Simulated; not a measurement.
# Bi2Co4O4, PBE +U: a self-consistent calculation at fixed positions

Program: an electronic-structure code (development build), plane waves with its own PAW datasets. The cell is a known structure type with other elements put in, at an estimated volume. It was generated, and needn't be a real material.

## Input

Lengths are in Å, energies in eV and positions fractional. Keys for the starting density, mixing and convergence are left out.

```yaml
crystal:
  lattice:
    - [0.0, 6.06256712, 0.0]
    - [5.5346465, 0.0, 0.0]
    - [2.76732325, 3.03128305, -4.48982594]
  atoms:
    - { symbol: Bi, position: [0.359, 0.109, 0.782], spin: 0.0 }
    - { symbol: Bi, position: [0.641, 0.891, 0.218], spin: 0.0 }
    - { symbol: Co, position: [0.5, 0.5, 0.0], spin: 3.0 }
    - { symbol: Co, position: [0.0, 0.5, 0.0], spin: 3.0 }
    - { symbol: O, position: [0.834, 0.298, 0.404], spin: 0.0 }
    - { symbol: O, position: [0.262, 0.298, 0.404], spin: 0.0 }
    - { symbol: O, position: [0.166, 0.702, 0.596], spin: 0.0 }
    - { symbol: O, position: [0.738, 0.702, 0.596], spin: 0.0 }
    - { symbol: Co, position: [0.0, 0.0, 0.5], spin: -3.0 }
    - { symbol: Co, position: [0.0, 0.5, 0.5], spin: -3.0 }
kpoints:
  mp_grid: { grid: [4, 4, 4], shift: [0.0, 0.0, 0.5] }
magnetization:
  spin_polarized: true
scf:
  occupations: { method: cold, width: 0.0802 }
hamiltonian:
  pseudopotentials: { kind: paw }
  xc: pbe
  hubbard:
    projectors: all-electron-ortho-atomic
    sites:
      - { species: Co, l: d, u_eff: 6.78 }
      - { species: O, l: p, u_eff: 6.93 }
basis:
  ecutwfc: 420
```

## Result

- Free energy: -47542.6549 eV per cell, -4754.2655 eV per atom (its zero depends on the PAW datasets)
- Energy extrapolated to zero smearing: -47542.6546 eV per cell
- Valence electrons: 122
- k-points at the start of the run: 32 (the crystal's symmetry wasn't imposed)
- Spin: collinear
- Total spin moment of the cell: about -0.5 μB

Electrons near each atom are the smooth valence density's integral over a sphere (radii in Å: Bi 1.40, Co 1.39, O 0.95). The spheres may overlap, only waves up to 11 Å⁻¹ are summed, and the values aren't ionic charges. The spin moments are the program's own, from other spheres that don't overlap.

| Atom | Electrons | Spin moment, μB |
|---|---|---|
| Bi 1 | 12.64 | 0.02 |
| Bi 2 | 12.64 | 0.02 |
| Co 3 | 16.82 | 2.24 |
| Co 4 | 16.82 | 2.25 |
| O 5 | 5.88 | -0.05 |
| O 6 | 5.88 | -0.05 |
| O 7 | 5.88 | -0.05 |
| O 8 | 5.88 | -0.05 |
| Co 9 | 16.91 | -2.53 |
| Co 10 | 16.91 | -2.52 |

Long-wave Fourier components of the smooth valence density, as its integral over the cell times exp(-iG·r), in electrons:

| h k l | d, Å | Re | Im |
|---|---|---|---|
| 1 0 0 | 5.025 | 19.9 | 0.00 |
| 1 0 1 | 5.025 | -19.9 | 0.00 |
| 0 1 0 | 4.712 | -18.6 | 0.00 |
| 0 1 1 | 4.712 | -18.6 | 0.00 |
| 0 0 1 | 4.490 | -13.2 | 0.00 |
| 2 0 1 | 3.031 | 0.81 | 0.00 |
| 1 1 0 | 3.022 | -17.8 | 0.00 |
| 1 -1 -1 | 3.022 | -17.8 | 0.00 |
| 1 1 2 | 3.022 | 17.8 | 0.00 |
| 1 -1 1 | 3.022 | 17.8 | 0.00 |
| 0 2 1 | 2.767 | 31.3 | 0.00 |
| 1 0 -1 | 2.684 | -38.3 | 0.00 |
| 1 0 2 | 2.684 | 38.3 | 0.00 |
| 0 1 2 | 2.633 | -16.3 | 0.00 |

This state isn't known to be the ground state.
